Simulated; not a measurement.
# Ge2BaAl2Pb, r2SCAN: a self-consistent calculation at fixed positions

Program: an electronic-structure code (development build), plane waves with its own PAW datasets. The cell is a crystal's, with a point defect. It was generated, and needn't be a real material.

## Input

Lengths are in Å, energies in eV and positions fractional. Keys for the starting density, mixing and convergence are left out.

```yaml
crystal:
  lattice:
    - [-0.099899, 4.570485, -0.030865]
    - [4.796273, -0.099899, -0.122329]
    - [2.544806, 2.284902, -7.369338]
  atoms:
    - { symbol: Ge, position: [0.378528, 0.359506, 0.267772] }
    - { symbol: Ge, position: [0.672052, 0.639209, 0.712843] }
    - { symbol: Ba, position: [0.00138, 0.987421, 0.005192] }
    - { symbol: Al, position: [0.712595, 0.209285, 0.50472] }
    - { symbol: Al, position: [0.236484, 0.78142, 0.494172] }
    - { symbol: Pb, position: [0.18429, 0.190731, 0.554249] }
kpoints:
  mp_grid: { grid: [4, 4, 3], shift: [0.0, 0.0, 0.5] }
magnetization:
  spin_polarized: false
scf:
  occupations: { method: fermi_dirac, width: 0.0407 }
  lower_state_search: "off"
hamiltonian:
  pseudopotentials: { kind: paw }
  xc: r2scan
basis:
  ecutwfc: 500
```

## Result

- Free energy: -27563.7848 eV per cell, -4593.9641 eV per atom (its zero depends on the PAW datasets)
- Energy extrapolated to zero smearing: -27563.7764 eV per cell
- Valence electrons: 58
- k-points at the start of the run: 26
- Spin: not polarised

Electrons near each atom are the smooth valence density's integral over a sphere (radii in Å: Ge 1.40, Ba 1.40, Al 1.40, Pb 1.40). The spheres may overlap, only waves up to 11 Å⁻¹ are summed, and the values aren't ionic charges.

| Atom | Electrons |
|---|---|
| Ge 1 | 13.44 |
| Ge 2 | 12.83 |
| Ba 3 | 7.30 |
| Al 4 | 2.51 |
| Al 5 | 2.49 |
| Pb 6 | 13.17 |

Long-wave Fourier components of the smooth valence density, as its integral over the cell times exp(-iG·r), in electrons:

| h k l | d, Å | Re | Im |
|---|---|---|---|
| 0 0 1 | 7.285 | -12.7 | 3.60 |
| 0 1 1 | 4.622 | -10.3 | 9.67 |
| 0 1 0 | 4.479 | -4.78 | -9.15 |
| 1 0 1 | 4.377 | -10.7 | 11.5 |
| 1 0 0 | 4.339 | -4.38 | -7.12 |
| 0 0 2 | 3.642 | -6.90 | -8.57 |
| 0 1 2 | 3.503 | 19.8 | -5.82 |
| 1 -1 0 | 3.378 | 31.5 | -3.63 |
| 1 0 2 | 3.353 | 19.0 | -8.93 |
| 0 1 -1 | 3.323 | 15.8 | 5.59 |
| 1 0 -1 | 3.302 | 16.1 | 2.02 |
| 1 1 1 | 3.236 | 30.1 | 1.46 |
| 1 -1 -1 | 3.096 | -6.60 | -2.04 |
| 1 -1 1 | 3.035 | -5.30 | 2.29 |

This state isn't known to be the ground state.
